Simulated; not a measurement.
# B3S6LiSr3, a composed functional: a self-consistent calculation at fixed positions

Program: an electronic-structure code (development build), plane waves with its own PAW datasets. The cell is a crystal's, with a point defect. It was generated, and needn't be a real material.

## Input

Lengths are in Å, energies in eV and positions fractional. Keys for the starting density, mixing and convergence are left out.

```yaml
crystal:
  lattice:
    - [-4.097386, 4.13339, 4.156878]
    - [4.086837, -4.027025, 4.039965]
    - [4.171731, 4.101371, -4.050514]
  atoms:
    - { symbol: B, position: [0.998045, 0.496994, 0.497844] }
    - { symbol: B, position: [0.502513, 0.995929, 0.501905] }
    - { symbol: B, position: [0.496518, 0.50099, 0.997303] }
    - { symbol: S, position: [0.007579, 0.319994, 0.321311] }
    - { symbol: S, position: [0.311038, 0.99419, 0.314929] }
    - { symbol: S, position: [0.000947, 0.685187, 0.68207] }
    - { symbol: S, position: [0.681683, 1.3e-05, 0.67381] }
    - { symbol: S, position: [0.313604, 0.310403, 0.994687] }
    - { symbol: S, position: [0.685621, 0.684648, 0.000465] }
    - { symbol: Li, position: [0.003255, 0.004754, 0.005444] }
    - { symbol: Sr, position: [0.496701, 0.501693, 0.499292] }
    - { symbol: Sr, position: [0.494463, 0.99856, 0.003017] }
    - { symbol: Sr, position: [0.997408, 0.999243, 0.496252] }
kpoints:
  mp_grid: { grid: [3, 3, 3], shift: [0.5, 0.5, 0.0] }
magnetization:
  spin_polarized: false
scf:
  occupations: { method: cold, width: 0.096 }
  lower_state_search: "off"
hamiltonian:
  pseudopotentials: { kind: paw }
  xc: { exchange: r2scan, correlation: pbesol }
basis:
  ecutwfc: 500
```

## Result

- Free energy: -16818.6734 eV per cell, -1293.7441 eV per atom (its zero depends on the PAW datasets)
- Energy extrapolated to zero smearing: -16818.6753 eV per cell
- Valence electrons: 78
- k-points at the start of the run: 14
- Spin: not polarised

Electrons near each atom are the smooth valence density's integral over a sphere (radii in Å: B 1.15, S 1.32, Li 1.40, Sr 1.40). The spheres may overlap, only waves up to 11 Å⁻¹ are summed, and the values aren't ionic charges.

| Atom | Electrons |
|---|---|
| B 1 | 4.13 |
| B 2 | 4.25 |
| B 3 | 4.10 |
| S 4 | 5.98 |
| S 5 | 5.91 |
| S 6 | 5.93 |
| S 7 | 6.07 |
| S 8 | 5.95 |
| S 9 | 5.95 |
| Li 10 | 2.61 |
| Sr 11 | 8.10 |
| Sr 12 | 8.11 |
| Sr 13 | 8.12 |

Long-wave Fourier components of the smooth valence density, as its integral over the cell times exp(-iG·r), in electrons:

| h k l | d, Å | Re | Im |
|---|---|---|---|
| 1 0 0 | 5.884 | -5.60 | -0.71 |
| 0 0 1 | 5.883 | -6.27 | -0.39 |
| 1 0 -1 | 5.825 | -5.85 | -0.23 |
| 0 1 0 | 5.808 | 9.75 | 0.33 |
| 1 -1 0 | 5.778 | 9.65 | 0.21 |
| 0 1 -1 | 5.734 | 9.20 | 0.27 |
| 1 -1 -1 | 4.129 | -0.35 | -0.83 |
| 1 -1 1 | 4.116 | -0.19 | -0.88 |
| 1 1 -1 | 4.097 | -0.47 | -0.59 |
| 1 0 1 | 3.409 | -14.7 | -0.61 |
| 0 1 1 | 3.397 | -3.87 | -0.44 |
| 1 1 0 | 3.389 | -4.36 | -0.25 |
| 2 0 -1 | 3.375 | -14.3 | 0.42 |
| 1 0 -2 | 3.374 | -14.9 | -0.28 |

This state isn't known to be the ground state.
